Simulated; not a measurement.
# S8Si6, a composed functional: a self-consistent calculation at fixed positions

Program: an electronic-structure code (development build), plane waves with its own PAW datasets. The cell is a known structure type with other elements put in, then strained and with its atoms displaced. It was generated, and needn't be a real material.

## Input

Lengths are in Å, energies in eV and positions fractional. Keys for the starting density, mixing and convergence are left out.

```yaml
crystal:
  lattice:
    - [-4.21274, 4.132576, 4.13677]
    - [4.300466, -4.039883, 4.131803]
    - [4.124622, 3.951765, -4.044077]
  atoms:
    - { symbol: S, position: [0.16086, 0.190086, 0.192629] }
    - { symbol: S, position: [0.848457, 0.488779, 0.001339] }
    - { symbol: S, position: [0.481089, 0.974312, 0.336813] }
    - { symbol: S, position: [0.024612, 0.881455, 0.529457] }
    - { symbol: S, position: [0.304242, 0.447368, 0.001283] }
    - { symbol: S, position: [0.657169, 0.658422, 0.642707] }
    - { symbol: S, position: [0.953327, 0.372142, 0.492405] }
    - { symbol: S, position: [0.537377, 0.978828, 0.864102] }
    - { symbol: Si, position: [0.197998, 0.580255, 0.357127] }
    - { symbol: Si, position: [0.364973, 0.223271, 0.588574] }
    - { symbol: Si, position: [0.766393, 0.896681, 0.152764] }
    - { symbol: Si, position: [0.099721, 0.708386, 0.817024] }
    - { symbol: Si, position: [0.674191, 0.397429, 0.289578] }
    - { symbol: Si, position: [0.853545, 0.106067, 0.729144] }
kpoints:
  mp_grid: { grid: [3, 3, 3], shift: [0.5, 0.0, 0.0] }
magnetization:
  spin_polarized: false
scf:
  occupations: { method: cold, width: 0.0402 }
  lower_state_search: "off"
hamiltonian:
  pseudopotentials: { kind: paw }
  xc: { exchange: r2scan, correlation: pbe }
basis:
  ecutwfc: 500
```

## Result

- Free energy: -11073.8657 eV per cell, -790.9904 eV per atom (its zero depends on the PAW datasets)
- Energy extrapolated to zero smearing: -11073.8656 eV per cell
- Valence electrons: 72
- k-points at the start of the run: 14
- Spin: not polarised

Electrons near each atom are the smooth valence density's integral over a sphere (radii in Å: S 1.32, Si 1.40). The spheres may overlap, only waves up to 11 Å⁻¹ are summed, and the values aren't ionic charges.

| Atom | Electrons |
|---|---|
| S 1 | 5.21 |
| S 2 | 5.13 |
| S 3 | 5.11 |
| S 4 | 5.22 |
| S 5 | 5.08 |
| S 6 | 5.13 |
| S 7 | 5.53 |
| S 8 | 5.16 |
| Si 9 | 2.78 |
| Si 10 | 2.69 |
| Si 11 | 2.67 |
| Si 12 | 2.78 |
| Si 13 | 2.99 |
| Si 14 | 2.67 |

Long-wave Fourier components of the smooth valence density, as its integral over the cell times exp(-iG·r), in electrons:

| h k l | d, Å | Re | Im |
|---|---|---|---|
| 0 1 0 | 5.963 | -1.01 | -1.48 |
| 1 -1 0 | 5.896 | -2.04 | 1.47 |
| 1 0 0 | 5.846 | 2.78 | 1.55 |
| 1 0 -1 | 5.837 | 1.24 | -0.56 |
| 0 0 1 | 5.769 | -2.71 | -1.01 |
| 0 1 -1 | 5.713 | 2.12 | -2.34 |
| 1 -1 -1 | 4.211 | -1.15 | 2.89 |
| 1 1 -1 | 4.133 | -1.08 | 1.28 |
| 1 -1 1 | 4.041 | 0.23 | 3.32 |
| 1 -2 0 | 3.440 | -3.61 | 0.60 |
| 2 -1 -1 | 3.418 | 6.26 | -0.39 |
| 0 1 1 | 3.416 | -7.68 | -2.16 |
| 1 1 0 | 3.410 | -8.32 | -2.55 |
| 2 0 -1 | 3.387 | -7.37 | 0.13 |

This state isn't known to be the ground state.
